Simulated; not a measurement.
# Mg2Te4La, r2SCAN: a self-consistent calculation at fixed positions

Program: an electronic-structure code (development build), plane waves with its own PAW datasets. The cell is a known structure type with other elements put in, at an estimated volume. It was generated, and needn't be a real material.

## Input

Lengths are in Å, energies in eV and positions fractional. Keys for the starting density, mixing and convergence are left out.

```yaml
crystal:
  lattice:
    - [0.0, 6.039258, 0.0]
    - [6.039258, 0.0, 0.0]
    - [3.019629, 3.019629, -6.090557]
  atoms:
    - { symbol: Mg, position: [0.75, 0.25, 0.5] }
    - { symbol: Te, position: [0.375, 0.375, 0.75] }
    - { symbol: Te, position: [0.625, 0.125, 0.25] }
    - { symbol: Te, position: [0.875, 0.875, 0.75] }
    - { symbol: Te, position: [0.125, 0.625, 0.25] }
    - { symbol: La, position: [0.0, 0.0, 0.0] }
    - { symbol: Mg, position: [0.5, 0.5, 0.0] }
kpoints:
  mp_grid: { grid: [4, 4, 3], shift: [0.5, 0.5, 0.5] }
magnetization:
  spin_polarized: false
scf:
  occupations: { method: fermi_dirac }
  lower_state_search: "off"
hamiltonian:
  pseudopotentials: { kind: paw }
  xc: r2scan
basis:
  ecutwfc: 500
```

## Result

- Free energy: -38098.6003 eV per cell, -5442.6572 eV per atom (its zero depends on the PAW datasets)
- Energy extrapolated to zero smearing: -38098.5163 eV per cell
- Valence electrons: 95
- k-points at the start of the run: 24
- Spin: not polarised

Electrons near each atom are the smooth valence density's integral over a sphere (radii in Å: Mg 1.40, Te 1.40, La 1.40). The spheres may overlap, only waves up to 11 Å⁻¹ are summed, and the values aren't ionic charges.

| Atom | Electrons |
|---|---|
| Mg 1 | 9.15 |
| Te 2 | 14.42 |
| Te 3 | 14.42 |
| Te 4 | 14.42 |
| Te 5 | 14.42 |
| La 6 | 8.78 |
| Mg 7 | 9.15 |

Long-wave Fourier components of the smooth valence density, as its integral over the cell times exp(-iG·r), in electrons:

| h k l | d, Å | Re | Im |
|---|---|---|---|
| 0 0 1 | 6.091 | 8.27 | 0.00 |
| 0 1 0 | 5.411 | -0.89 | -8.60 |
| 0 1 1 | 5.411 | -0.89 | 8.60 |
| 1 0 0 | 5.411 | -0.89 | 8.59 |
| 1 0 1 | 5.411 | -0.89 | -8.59 |
| 1 1 1 | 4.270 | 6.40 | 0.00 |
| 1 -1 0 | 4.270 | 6.40 | 0.00 |
| 1 1 0 | 3.497 | 20.1 | 42.8 |
| 1 1 2 | 3.497 | 20.1 | -42.8 |
| 1 -1 1 | 3.497 | 20.1 | 42.8 |
| 1 -1 -1 | 3.497 | 20.1 | -42.8 |
| 0 1 2 | 3.370 | -2.52 | -7.36 |
| 0 1 -1 | 3.370 | -2.52 | 7.36 |
| 1 0 2 | 3.370 | -2.52 | 7.36 |

This state isn't known to be the ground state.
